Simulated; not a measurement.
# TiAl3O12La4, PBE: a self-consistent calculation at fixed positions

Program: an electronic-structure code (development build), plane waves with its own PAW datasets. The cell is a crystal's, with a point defect. It was generated, and needn't be a real material.

## Input

Lengths are in Å, energies in eV and positions fractional. Keys for the starting density, mixing and convergence are left out.

```yaml
crystal:
  lattice:
    - [3.78974127, 3.78974127, 0.0]
    - [-3.78974127, 3.78974127, 0.0]
    - [0.0, 0.0, 7.57948254]
  atoms:
    - { symbol: Ti, position: [0.0, 0.0, 0.0], spin: 2.0 }
    - { symbol: Al, position: [0.0, 0.0, 0.5] }
    - { symbol: Al, position: [0.5, 0.5, 0.0] }
    - { symbol: Al, position: [0.5, 0.5, 0.5] }
    - { symbol: O, position: [0.25, 0.75, 0.0] }
    - { symbol: O, position: [0.25, 0.75, 0.5] }
    - { symbol: O, position: [0.75, 0.25, 0.0] }
    - { symbol: O, position: [0.75, 0.25, 0.5] }
    - { symbol: O, position: [0.25, 0.25, 0.0] }
    - { symbol: O, position: [0.25, 0.25, 0.5] }
    - { symbol: O, position: [0.75, 0.75, 0.0] }
    - { symbol: O, position: [0.75, 0.75, 0.5] }
    - { symbol: O, position: [0.0, 0.0, 0.25] }
    - { symbol: O, position: [0.0, 0.0, 0.75] }
    - { symbol: O, position: [0.5, 0.5, 0.25] }
    - { symbol: O, position: [0.5, 0.5, 0.75] }
    - { symbol: La, position: [0.5, 0.0, 0.25] }
    - { symbol: La, position: [0.5, 0.0, 0.75] }
    - { symbol: La, position: [0.0, 0.5, 0.25] }
    - { symbol: La, position: [0.0, 0.5, 0.75] }
kpoints:
  mp_grid: { grid: [4, 4, 3], shift: [0.0, 0.0, 0.0] }
magnetization:
  spin_polarized: true
scf:
  occupations: { method: fermi_dirac, width: 0.0368 }
hamiltonian:
  pseudopotentials: { kind: paw }
  xc: pbe
basis:
  ecutwfc: 420
total_charge: -1
```

## Result

- Free energy: -35939.7701 eV per cell, -1796.9885 eV per atom (its zero depends on the PAW datasets)
- Energy extrapolated to zero smearing: -35939.7468 eV per cell
- Valence electrons: 138
- k-points at the start of the run: 12
- Spin: collinear
- Total spin moment of the cell: about 1.2 μB

Electrons near each atom are the smooth valence density's integral over a sphere (radii in Å: Ti 1.40, Al 1.40, O 0.95, La 1.40). The spheres may overlap, only waves up to 11 Å⁻¹ are summed, and the values aren't ionic charges. The spin moments are the program's own, from other spheres that don't overlap.

| Atom | Electrons | Spin moment, μB |
|---|---|---|
| Ti 1 | 12.92 | 0.41 |
| Al 2 | 4.09 | 0.00 |
| Al 3 | 4.10 | 0.00 |
| Al 4 | 4.08 | 0.00 |
| O 5 | 5.83 | 0.00 |
| O 6 | 5.82 | 0.00 |
| O 7 | 5.83 | 0.00 |
| O 8 | 5.82 | 0.00 |
| O 9 | 5.83 | 0.00 |
| O 10 | 5.82 | 0.00 |
| O 11 | 5.83 | 0.00 |
| O 12 | 5.82 | 0.00 |
| O 13 | 5.83 | 0.00 |
| O 14 | 5.83 | 0.00 |
| O 15 | 5.82 | 0.00 |
| O 16 | 5.82 | 0.00 |
| La 17 | 8.29 | 0.07 |
| La 18 | 8.29 | 0.07 |
| La 19 | 8.29 | 0.07 |
| La 20 | 8.29 | 0.07 |

Long-wave Fourier components of the smooth valence density, as its integral over the cell times exp(-iG·r), in electrons:

| h k l | d, Å | Re | Im |
|---|---|---|---|
| 0 0 1 | 7.580 | 8.59 | 0.00 |
| 0 1 0 | 5.359 | 8.21 | 0.00 |
| 1 0 0 | 5.359 | 8.21 | 0.00 |
| 0 1 1 | 4.376 | 7.88 | 0.00 |
| 0 1 -1 | 4.376 | 7.88 | 0.00 |
| 1 0 1 | 4.376 | 7.88 | 0.00 |
| 1 0 -1 | 4.376 | 7.88 | 0.00 |
| 0 0 2 | 3.790 | 9.26 | 0.00 |
| 1 1 0 | 3.790 | 9.26 | 0.00 |
| 1 -1 0 | 3.790 | 9.26 | 0.00 |
| 1 1 1 | 3.390 | 7.25 | 0.00 |
| 1 1 -1 | 3.390 | 7.25 | 0.00 |
| 1 -1 1 | 3.390 | 7.25 | 0.00 |
| 1 -1 -1 | 3.390 | 7.25 | 0.00 |

This state isn't known to be the ground state.
